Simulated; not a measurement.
# Ti4Si4, r2SCAN: a self-consistent calculation at fixed positions

Program: an electronic-structure code (development build), plane waves with its own PAW datasets. The cell is strained, with displaced atoms. It was generated, and needn't be a real material.

## Input

Lengths are in Å, energies in eV and positions fractional. Keys for the starting density, mixing and convergence are left out.

```yaml
crystal:
  lattice:
    - [3.587163, -0.022263, -0.105208]
    - [-0.039948, 6.568823, -0.018737]
    - [-0.14461, -0.014353, 5.074778]
  atoms:
    - { symbol: Ti, position: [0.988361, 0.497967, 0.989649] }
    - { symbol: Ti, position: [0.548156, 0.537566, 0.559939] }
    - { symbol: Si, position: [0.065507, 0.731172, 0.606146] }
    - { symbol: Si, position: [0.895375, 0.250283, 0.656147] }
    - { symbol: Si, position: [0.433345, 0.270398, 0.096502] }
    - { symbol: Si, position: [0.444478, 0.693596, 0.074435] }
    - { symbol: Ti, position: [0.487845, 0.983998, 0.511917] }
    - { symbol: Ti, position: [0.039359, 0.009592, 0.994928] }
kpoints:
  mp_grid: { grid: [5, 3, 4], shift: [0.0, 0.0, 0.5] }
magnetization:
  spin_polarized: false
scf:
  occupations: { method: cold, width: 0.0163 }
  lower_state_search: "off"
hamiltonian:
  pseudopotentials: { kind: paw }
  xc: r2scan
basis:
  ecutwfc: 500
```

## Result

- Free energy: -12571.3856 eV per cell, -1571.4232 eV per atom (its zero depends on the PAW datasets)
- Energy extrapolated to zero smearing: -12571.3854 eV per cell
- Valence electrons: 64
- k-points at the start of the run: 30
- Spin: not polarised

Electrons near each atom are the smooth valence density's integral over a sphere (radii in Å: Ti 1.40, Si 1.40). The spheres may overlap, only waves up to 11 Å⁻¹ are summed, and the values aren't ionic charges.

| Atom | Electrons |
|---|---|
| Ti 1 | 11.86 |
| Ti 2 | 11.53 |
| Si 3 | 4.12 |
| Si 4 | 3.81 |
| Si 5 | 3.73 |
| Si 6 | 3.88 |
| Ti 7 | 11.09 |
| Ti 8 | 11.17 |

Long-wave Fourier components of the smooth valence density, as its integral over the cell times exp(-iG·r), in electrons:

| h k l | d, Å | Re | Im |
|---|---|---|---|
| 0 1 0 | 6.568 | -1.68 | 2.61 |
| 0 0 1 | 5.068 | 1.71 | 6.58 |
| 0 1 -1 | 4.025 | -0.79 | -1.43 |
| 0 1 1 | 4.001 | -2.13 | -6.49 |
| 1 0 0 | 3.583 | 0.01 | -0.49 |
| 0 2 0 | 3.284 | 25.1 | -3.78 |
| 1 -1 0 | 3.162 | -1.09 | -2.12 |
| 1 1 0 | 3.129 | 0.25 | -7.81 |
| 1 0 -1 | 3.009 | 26.9 | -3.64 |
| 1 0 1 | 2.849 | 23.0 | -3.61 |
| 0 2 -1 | 2.764 | 0.21 | -2.37 |
| 0 2 1 | 2.748 | 2.28 | 3.77 |
| 1 -1 -1 | 2.742 | 1.16 | -1.79 |
| 1 1 -1 | 2.728 | -1.16 | -0.36 |

This state isn't known to be the ground state.
